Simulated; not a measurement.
# Nd4Ge4Pt4, r2SCAN: a self-consistent calculation at fixed positions

Program: an electronic-structure code (development build), plane waves with its own PAW datasets. The cell is a known structure type with other elements put in, at an estimated volume. It was generated, and needn't be a real material.

## Input

Lengths are in Å, energies in eV and positions fractional. Keys for the starting density, mixing and convergence are left out.

```yaml
crystal:
  lattice:
    - [6.42592315, 0.0, 0.0]
    - [0.0, 6.42592315, 0.0]
    - [0.0, 0.0, 6.42592315]
  atoms:
    - { symbol: Nd, position: [0.134, 0.134, 0.134] }
    - { symbol: Nd, position: [0.366, 0.866, 0.634] }
    - { symbol: Nd, position: [0.634, 0.366, 0.866] }
    - { symbol: Nd, position: [0.866, 0.634, 0.366] }
    - { symbol: Ge, position: [0.835, 0.835, 0.835] }
    - { symbol: Ge, position: [0.665, 0.165, 0.335] }
    - { symbol: Ge, position: [0.335, 0.665, 0.165] }
    - { symbol: Ge, position: [0.165, 0.335, 0.665] }
    - { symbol: Pt, position: [0.419, 0.419, 0.419] }
    - { symbol: Pt, position: [0.081, 0.581, 0.919] }
    - { symbol: Pt, position: [0.919, 0.081, 0.581] }
    - { symbol: Pt, position: [0.581, 0.919, 0.081] }
kpoints:
  mp_grid: { grid: [3, 3, 3], shift: [0.0, 0.0, 0.0] }
magnetization:
  spin_polarized: false
scf:
  occupations: { method: fermi_dirac }
  lower_state_search: standard
hamiltonian:
  pseudopotentials: { kind: paw }
  xc: r2scan
basis:
  ecutwfc: 500
```

## Result

- Free energy: -96740.5865 eV per cell, -8061.7155 eV per atom (its zero depends on the PAW datasets)
- Energy extrapolated to zero smearing: -96739.8579 eV per cell
- Valence electrons: 184
- k-points at the start of the run: 4
- Spin: not polarised

Electrons near each atom are the smooth valence density's integral over a sphere (radii in Å: Nd 1.40, Ge 1.40, Pt 1.40). The spheres may overlap, only waves up to 11 Å⁻¹ are summed, and the values aren't ionic charges.

| Atom | Electrons |
|---|---|
| Nd 1 | 11.48 |
| Nd 2 | 11.48 |
| Nd 3 | 11.48 |
| Nd 4 | 11.48 |
| Ge 5 | 13.57 |
| Ge 6 | 13.57 |
| Ge 7 | 13.57 |
| Ge 8 | 13.57 |
| Pt 9 | 17.32 |
| Pt 10 | 17.32 |
| Pt 11 | 17.32 |
| Pt 12 | 17.32 |

Long-wave Fourier components of the smooth valence density, as the integral over the cell of the density times exp(-iG·r), in electrons:

| h k l | d, Å | Re | Im |
|---|---|---|---|
| 0 1 1 | 4.544 | 0.00 | 25.8 |
| 0 1 -1 | 4.544 | 0.00 | 25.8 |
| 1 0 1 | 4.544 | 0.00 | 25.8 |
| 1 0 -1 | 4.544 | 0.00 | -25.8 |
| 1 1 0 | 4.544 | 0.00 | 25.8 |
| 1 -1 0 | 4.544 | 0.00 | 25.8 |
| 1 1 1 | 3.710 | -19.0 | -8.06 |
| 1 1 -1 | 3.710 | -19.0 | 8.06 |
| 1 -1 1 | 3.710 | -19.0 | 8.06 |
| 1 -1 -1 | 3.710 | -19.0 | -8.06 |
| 0 0 2 | 3.213 | 1.73 | 0.00 |
| 0 2 0 | 3.213 | 1.73 | 0.00 |
| 2 0 0 | 3.213 | 1.73 | 0.00 |
| 0 1 2 | 2.874 | 0.00 | -30.6 |

This state isn't known to be the ground state. Spin polarisation was switched off, and a magnetic state may lie much lower.
